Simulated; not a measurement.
# Pt3Os, PBE: a self-consistent calculation at fixed positions

Program: an electronic-structure code (development build), plane waves with its own PAW datasets. The cell is a crystal's, with a point defect. It was generated, and needn't be a real material.

## Input

Lengths are in Å, energies in eV and positions fractional. Keys for the starting density, mixing and convergence are left out.

```yaml
crystal:
  lattice:
    - [3.700866, -0.112778, 0.03033]
    - [-0.112778, 3.740731, -0.018271]
    - [0.03033, -0.018271, 3.671121]
  atoms:
    - { symbol: Pt, position: [0.016826, 0.00149, 0.002072] }
    - { symbol: Pt, position: [0.991809, 0.49682, 0.500299] }
    - { symbol: Pt, position: [0.495191, 0.990689, 0.511855] }
    - { symbol: Os, position: [0.505073, 0.486169, 0.018722] }
kpoints:
  mp_grid: { grid: [5, 5, 5], shift: [0.5, 0.0, 0.5] }
magnetization:
  spin_polarized: false
scf:
  occupations: { method: fermi_dirac }
  lower_state_search: "off"
hamiltonian:
  pseudopotentials: { kind: paw }
  xc: pbe
basis:
  ecutwfc: 420
```

## Result

- Free energy: -48950.2787 eV per cell, -12237.5697 eV per atom (its zero depends on the PAW datasets)
- Energy extrapolated to zero smearing: -48950.2081 eV per cell
- Valence electrons: 70
- k-points at the start of the run: 63
- Spin: not polarised

Electrons near each atom are the smooth valence density's integral over a sphere (radii in Å: Pt 1.40, Os 1.40). The spheres may overlap, only waves up to 11 Å⁻¹ are summed, and the values aren't ionic charges.

| Atom | Electrons |
|---|---|
| Pt 1 | 17.75 |
| Pt 2 | 17.75 |
| Pt 3 | 17.76 |
| Os 4 | 15.48 |

Long-wave Fourier components of the smooth valence density, as its integral over the cell times exp(-iG·r), in electrons:

| h k l | d, Å | Re | Im |
|---|---|---|---|
| 0 1 0 | 3.735 | 1.88 | -0.58 |
| 1 0 0 | 3.695 | 1.76 | -0.73 |
| 0 0 1 | 3.671 | -1.88 | -0.47 |
| 1 -1 0 | 2.710 | -1.75 | -1.94 |
| 0 1 -1 | 2.630 | 1.88 | -2.62 |
| 1 0 1 | 2.625 | 1.65 | -0.84 |
| 0 1 1 | 2.606 | 1.63 | 0.35 |
| 1 0 -1 | 2.584 | 1.57 | -1.05 |
| 1 1 0 | 2.551 | -1.63 | -2.10 |
| 1 -1 1 | 2.200 | 28.1 | -2.76 |
| 1 -1 -1 | 2.162 | 27.5 | -0.03 |
| 1 1 1 | 2.100 | 26.2 | -0.65 |
| 1 1 -1 | 2.090 | 25.8 | 1.86 |
| 0 2 0 | 1.868 | 21.1 | 1.54 |

This state isn't known to be the ground state.
